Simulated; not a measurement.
# Bi4K4F24, a composed functional: a self-consistent calculation at fixed positions

Program: an electronic-structure code (development build), plane waves with its own PAW datasets. The cell is a slab in vacuum. It was generated, and needn't be a real material.

## Input

Lengths are in Å, energies in eV and positions fractional. Keys for the starting density, mixing and convergence are left out.

```yaml
crystal:
  lattice:
    - [5.155629, 0.0, 0.0]
    - [0.319131, 11.432337, 0.0]
    - [0.0, 0.0, 18.846491]
  atoms:
    - { symbol: Bi, position: [0.989301, 0.226239, 0.025927] }
    - { symbol: Bi, position: [0.972093, 0.017491, 0.27283] }
    - { symbol: Bi, position: [0.984345, 0.622927, 0.15052] }
    - { symbol: Bi, position: [0.966593, 0.410749, 0.396427] }
    - { symbol: K, position: [0.495175, 0.927136, 0.087846] }
    - { symbol: K, position: [0.470759, 0.717519, 0.333592] }
    - { symbol: K, position: [0.471978, 0.322073, 0.211806] }
    - { symbol: K, position: [0.461203, 0.111997, 0.459364] }
    - { symbol: F, position: [0.700284, 0.168821, 0.098487] }
    - { symbol: F, position: [0.676975, 0.956455, 0.344097] }
    - { symbol: F, position: [0.700156, 0.680863, 0.077095] }
    - { symbol: F, position: [0.674698, 0.478408, 0.323735] }
    - { symbol: F, position: [0.269397, 0.082331, 0.199834] }
    - { symbol: F, position: [0.254531, 0.869482, 0.448908] }
    - { symbol: F, position: [0.261485, 0.561503, 0.221099] }
    - { symbol: F, position: [0.249177, 0.355821, 0.469539] }
    - { symbol: F, position: [0.12492, 0.058612, 0.061717] }
    - { symbol: F, position: [0.109358, 0.850437, 0.304624] }
    - { symbol: F, position: [0.704976, 0.707478, 0.214209] }
    - { symbol: F, position: [0.676566, 0.496305, 0.460506] }
    - { symbol: F, position: [0.856745, 0.96897, 0.17087] }
    - { symbol: F, position: [0.834236, 0.759879, 0.416704] }
    - { symbol: F, position: [0.262201, 0.760898, 0.150572] }
    - { symbol: F, position: [0.249131, 0.547056, 0.399759] }
    - { symbol: F, position: [0.118505, 0.574422, 0.045911] }
    - { symbol: F, position: [0.099833, 0.358988, 0.290682] }
    - { symbol: F, position: [0.715577, 0.365122, 0.029679] }
    - { symbol: F, position: [0.689311, 0.155878, 0.274838] }
    - { symbol: F, position: [0.858612, 0.45268, 0.183519] }
    - { symbol: F, position: [0.833405, 0.244082, 0.430924] }
    - { symbol: F, position: [0.271442, 0.312427, 0.093057] }
    - { symbol: F, position: [0.252532, 0.101009, 0.338787] }
kpoints:
  mp_grid: { grid: [4, 2, 1], shift: [0.0, 0.0, 0.0] }
magnetization:
  spin_polarized: false
scf:
  occupations: { method: fermi_dirac }
  lower_state_search: "off"
hamiltonian:
  pseudopotentials: { kind: paw }
  xc: { exchange: rpw86, correlation: pbe }
basis:
  ecutwfc: 420
```

## Result

- Free energy: -75711.2468 eV per cell, -2365.9765 eV per atom (its zero depends on the PAW datasets)
- Energy extrapolated to zero smearing: -75710.9756 eV per cell
- Valence electrons: 264
- k-points at the start of the run: 6
- Spin: not polarised

Electrons near each atom are the smooth valence density's integral over a sphere (radii in Å: Bi 1.40, K 1.40, F 0.96). The spheres may overlap, only waves up to 11 Å⁻¹ are summed, and the values aren't ionic charges.

| Atom | Electrons |
|---|---|
| Bi 1 | 12.68 |
| Bi 2 | 12.67 |
| Bi 3 | 12.72 |
| Bi 4 | 12.64 |
| K 5 | 7.84 |
| K 6 | 7.86 |
| K 7 | 7.87 |
| K 8 | 7.80 |
| F 9 | 6.63 |
| F 10 | 6.59 |
| F 11 | 6.61 |
| F 12 | 6.60 |
| F 13 | 6.59 |
| F 14 | 6.40 |
| F 15 | 6.64 |
| F 16 | 6.62 |
| F 17 | 6.66 |
| F 18 | 6.62 |
| F 19 | 6.64 |
| F 20 | 6.57 |
| F 21 | 6.64 |
| F 22 | 6.39 |
| F 23 | 6.62 |
| F 24 | 6.59 |
| F 25 | 6.57 |
| F 26 | 6.60 |
| F 27 | 6.61 |
| F 28 | 6.62 |
| F 29 | 6.61 |
| F 30 | 6.64 |
| F 31 | 6.62 |
| F 32 | 6.62 |

Long-wave Fourier components of the smooth valence density, as its integral over the cell times exp(-iG·r), in electrons:

| h k l | d, Å | Re | Im |
|---|---|---|---|
| 0 0 1 | 18.846 | 4.63 | -170 |
| 0 1 0 | 11.432 | -9.14 | -19.7 |
| 0 1 1 | 9.775 | 4.41 | -1.86 |
| 0 1 -1 | 9.775 | 5.68 | -3.23 |
| 0 0 2 | 9.423 | -3.71 | -1.39 |
| 0 1 2 | 7.271 | -6.43 | -23.6 |
| 0 1 -2 | 7.271 | -19.4 | -19.7 |
| 0 0 3 | 6.282 | 2.32 | -55.7 |
| 0 2 0 | 5.716 | 8.06 | -5.96 |
| 0 1 3 | 5.506 | 5.64 | -0.45 |
| 0 1 -3 | 5.506 | 15.0 | -29.2 |
| 0 2 1 | 5.470 | -22.4 | -37.4 |
| 0 2 -1 | 5.470 | -8.08 | -10.5 |
| 1 0 0 | 5.154 | 29.9 | 2.67 |

This state isn't known to be the ground state.
